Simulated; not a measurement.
# CdCrF6, PBE: a self-consistent calculation at fixed positions

Program: an electronic-structure code (development build), plane waves with its own PAW datasets. The cell is strained, with displaced atoms. It was generated, and needn't be a real material.

## Input

Lengths are in Å, energies in eV and positions fractional. Keys for the starting density, mixing and convergence are left out.

```yaml
crystal:
  lattice:
    - [2.602214, 4.535386, 0.026611]
    - [-2.627904, 4.550218, 0.008216]
    - [0.025353, -3.010181, 4.772446]
  atoms:
    - { symbol: Cd, position: [0.485772, 0.506123, 0.487896] }
    - { symbol: Cr, position: [0.99632, 0.004836, 0.000697], spin: 3, spin_axis: [0.00449, -0.53348, 0.8458] }
    - { symbol: F, position: [0.222685, 0.628444, 0.786513] }
    - { symbol: F, position: [0.938074, 0.204573, 0.764372] }
    - { symbol: F, position: [0.63897, 0.919801, 0.788943] }
    - { symbol: F, position: [0.787929, 0.378521, 0.239123] }
    - { symbol: F, position: [0.065369, 0.773215, 0.217396] }
    - { symbol: F, position: [0.384504, 0.082602, 0.234835] }
kpoints:
  mp_grid: { grid: [4, 4, 4], shift: [0.5, 0.0, 0.0] }
magnetization:
  noncollinear: true
  spin_orbit: false
scf:
  occupations: { method: fermi_dirac }
hamiltonian:
  pseudopotentials: { kind: paw }
  xc: pbe
basis:
  ecutwfc: 420
```

## Result

- Free energy: -16484.5027 eV per cell, -2060.5628 eV per atom (its zero depends on the PAW datasets)
- Energy extrapolated to zero smearing: -16484.4155 eV per cell
- Valence electrons: 76
- k-points at the start of the run: 32
- Spin: spinor wavefunctions
- Total spin moment of the cell: about (0.0, -1.1, 1.7) μB

Electrons near each atom are the smooth valence density's integral over a sphere (radii in Å: Cd 1.40, Cr 1.40, F 0.96). The spheres may overlap, only waves up to 11 Å⁻¹ are summed, and the values aren't ionic charges. The spin moments are the program's own, under a smooth weight round each atom that overlaps its neighbours', so an atom can show some of a neighbour's spin and they needn't add up to the total.

| Atom | Electrons | Spin moment (x, y, z), μB |
|---|---|---|
| Cd 1 | 18.49 | 0.00, 0.00, 0.00 |
| Cr 2 | 14.31 | 0.01, -0.97, 1.54 |
| F 3 | 6.67 | 0.00, -0.06, 0.10 |
| F 4 | 6.66 | 0.00, -0.06, 0.09 |
| F 5 | 6.68 | 0.00, -0.07, 0.12 |
| F 6 | 6.68 | 0.00, -0.06, 0.09 |
| F 7 | 6.68 | 0.00, -0.06, 0.09 |
| F 8 | 6.67 | 0.00, -0.04, 0.07 |

Long-wave Fourier components of the smooth valence density, as its integral over the cell times exp(-iG·r), in electrons:

| h k l | d, Å | Re | Im |
|---|---|---|---|
| 0 0 1 | 4.784 | 0.75 | -1.54 |
| 0 1 0 | 4.329 | -0.35 | 0.58 |
| 1 0 0 | 4.325 | 0.32 | -0.76 |
| 1 1 -1 | 4.321 | -1.32 | 0.61 |
| 1 1 0 | 3.852 | 27.6 | 1.71 |
| 0 1 -1 | 3.843 | 28.9 | -1.20 |
| 1 0 -1 | 3.808 | 27.5 | -0.49 |
| 1 0 1 | 2.824 | 20.7 | 2.28 |
| 0 1 1 | 2.813 | 20.0 | 2.67 |
| 1 1 -2 | 2.805 | 20.7 | -0.43 |
| 1 2 -1 | 2.627 | 4.88 | -1.63 |
| 1 -1 0 | 2.615 | 7.62 | 2.40 |
| 2 1 -1 | 2.614 | 6.32 | 1.67 |
| 1 1 1 | 2.435 | -6.34 | 1.05 |

This state isn't known to be the ground state.
